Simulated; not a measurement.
# La2Ge4Si2Li, r2SCAN: a self-consistent calculation at fixed positions

Program: an electronic-structure code (development build), plane waves with its own PAW datasets. The cell is strained, with displaced atoms. It was generated, and needn't be a real material.

## Input

Lengths are in Å, energies in eV and positions fractional. Keys for the starting density, mixing and convergence are left out.

```yaml
crystal:
  lattice:
    - [4.138898, 0.148785, 0.005081]
    - [1.691451, -10.457606, -0.018676]
    - [-0.005356, -0.008803, -4.487573]
  atoms:
    - { symbol: La, position: [0.108226, 0.661297, 0.034123] }
    - { symbol: La, position: [0.84099, 0.326183, 0.022383] }
    - { symbol: Ge, position: [0.059192, 0.867578, 0.491274] }
    - { symbol: Ge, position: [0.899278, 0.114319, 0.467025] }
    - { symbol: Ge, position: [0.419313, 0.125085, 0.006999] }
    - { symbol: Ge, position: [0.563181, 0.904166, 0.997228] }
    - { symbol: Si, position: [0.352151, 0.395176, 0.446957] }
    - { symbol: Si, position: [0.703863, 0.593799, 0.51218] }
    - { symbol: Li, position: [0.03727, 0.999647, 0.062512] }
kpoints:
  mp_grid: { grid: [5, 2, 4], shift: [0.5, 0.0, 0.5] }
magnetization:
  spin_polarized: false
scf:
  occupations: { method: fermi_dirac }
  lower_state_search: "off"
hamiltonian:
  pseudopotentials: { kind: paw }
  xc: r2scan
basis:
  ecutwfc: 500
```

## Result

- Free energy: -31225.2013 eV per cell, -3469.4668 eV per atom (its zero depends on the PAW datasets)
- Energy extrapolated to zero smearing: -31225.1416 eV per cell
- Valence electrons: 89
- k-points at the start of the run: 20
- Spin: not polarised

Electrons near each atom are the smooth valence density's integral over a sphere (radii in Å: La 1.40, Ge 1.40, Si 1.40, Li 1.40). The spheres may overlap, only waves up to 11 Å⁻¹ are summed, and the values aren't ionic charges.

| Atom | Electrons |
|---|---|
| La 1 | 8.23 |
| La 2 | 8.29 |
| Ge 3 | 12.82 |
| Ge 4 | 12.83 |
| Ge 5 | 13.07 |
| Ge 6 | 12.97 |
| Si 7 | 3.10 |
| Si 8 | 3.10 |
| Li 9 | 3.75 |

Long-wave Fourier components of the smooth valence density, as its integral over the cell times exp(-iG·r), in electrons:

| h k l | d, Å | Re | Im |
|---|---|---|---|
| 0 1 0 | 10.512 | 27.0 | -1.41 |
| 0 2 0 | 5.256 | 1.23 | -1.23 |
| 0 0 1 | 4.487 | 11.1 | -7.22 |
| 0 1 1 | 4.133 | -0.88 | -4.64 |
| 0 1 -1 | 4.121 | 2.47 | -1.23 |
| 1 0 0 | 4.109 | 7.73 | 2.56 |
| 1 1 0 | 3.999 | 4.64 | 5.07 |
| 1 -1 0 | 3.676 | -7.84 | -3.32 |
| 0 3 0 | 3.504 | -11.1 | 1.69 |
| 1 2 0 | 3.452 | -7.37 | 1.06 |
| 0 2 1 | 3.419 | -2.60 | -1.43 |
| 0 2 -1 | 3.406 | 1.33 | -1.02 |
| 1 -2 0 | 3.058 | -1.97 | 1.39 |
| 1 0 -1 | 3.035 | -26.5 | 0.61 |

This state isn't known to be the ground state.
